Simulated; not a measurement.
# F6TiTm2, a composed functional: a self-consistent calculation at fixed positions

Program: an electronic-structure code (development build), plane waves with its own PAW datasets. The cell is a known structure type with other elements put in, at an estimated volume. It was generated, and needn't be a real material.

## Input

Lengths are in Å, energies in eV and positions fractional. Keys for the starting density, mixing and convergence are left out.

```yaml
crystal:
  lattice:
    - [5.338782, 0.0, 0.0]
    - [-2.669391, 4.623525, 0.0]
    - [0.0, 0.0, 4.349496]
  atoms:
    - { symbol: F, position: [0.156, 0.844, 0.244] }
    - { symbol: F, position: [0.156, 0.312, 0.244] }
    - { symbol: F, position: [0.688, 0.844, 0.244] }
    - { symbol: F, position: [0.844, 0.156, 0.756] }
    - { symbol: F, position: [0.312, 0.156, 0.756] }
    - { symbol: F, position: [0.844, 0.688, 0.756] }
    - { symbol: Ti, position: [0.0, 0.0, 0.0] }
    - { symbol: Tm, position: [0.3333, 0.6667, 0.7] }
    - { symbol: Tm, position: [0.6667, 0.3333, 0.3] }
kpoints:
  mp_grid: { grid: [4, 4, 4], shift: [0.0, 0.0, 0.5] }
magnetization:
  spin_polarized: false
scf:
  occupations: { method: fermi_dirac, width: 0.0288 }
  lower_state_search: standard
hamiltonian:
  pseudopotentials: { kind: paw }
  xc: { exchange: r2scan, correlation: pbe }
basis:
  ecutwfc: 500
```

## Result

- Free energy: -33212.2249 eV per cell, -3690.2472 eV per atom (its zero depends on the PAW datasets)
- Energy extrapolated to zero smearing: -33212.1997 eV per cell
- Valence electrons: 100
- k-points at the start of the run: 20
- Spin: not polarised

Electrons near each atom are the smooth valence density's integral over a sphere (radii in Å: F 0.96, Ti 1.40, Tm 1.40). The spheres may overlap, only waves up to 11 Å⁻¹ are summed, and the values aren't ionic charges.

| Atom | Electrons |
|---|---|
| F 1 | 6.86 |
| F 2 | 6.86 |
| F 3 | 6.86 |
| F 4 | 6.86 |
| F 5 | 6.86 |
| F 6 | 6.86 |
| Ti 7 | 14.00 |
| Tm 8 | 20.92 |
| Tm 9 | 20.92 |

Long-wave Fourier components of the smooth valence density, as its integral over the cell times exp(-iG·r), in electrons:

| h k l | d, Å | Re | Im |
|---|---|---|---|
| 0 1 0 | 4.623 | -0.41 | 0.00 |
| 1 0 0 | 4.623 | -0.41 | 0.00 |
| 1 -1 0 | 4.623 | -0.43 | 0.00 |
| 0 0 1 | 4.349 | -1.12 | 0.00 |
| 0 1 1 | 3.168 | -5.77 | 0.00 |
| 0 1 -1 | 3.168 | 31.8 | 0.00 |
| 1 0 1 | 3.168 | 31.8 | 0.00 |
| 1 0 -1 | 3.168 | -5.77 | 0.00 |
| 1 -1 1 | 3.168 | -5.76 | 0.00 |
| 1 -1 -1 | 3.168 | 31.8 | 0.00 |
| 1 1 0 | 2.669 | 26.6 | 0.00 |
| 1 -2 0 | 2.669 | 26.6 | 0.00 |
| 2 -1 0 | 2.669 | 26.6 | 0.00 |
| 0 2 0 | 2.312 | -21.3 | 0.00 |

This state isn't known to be the ground state.
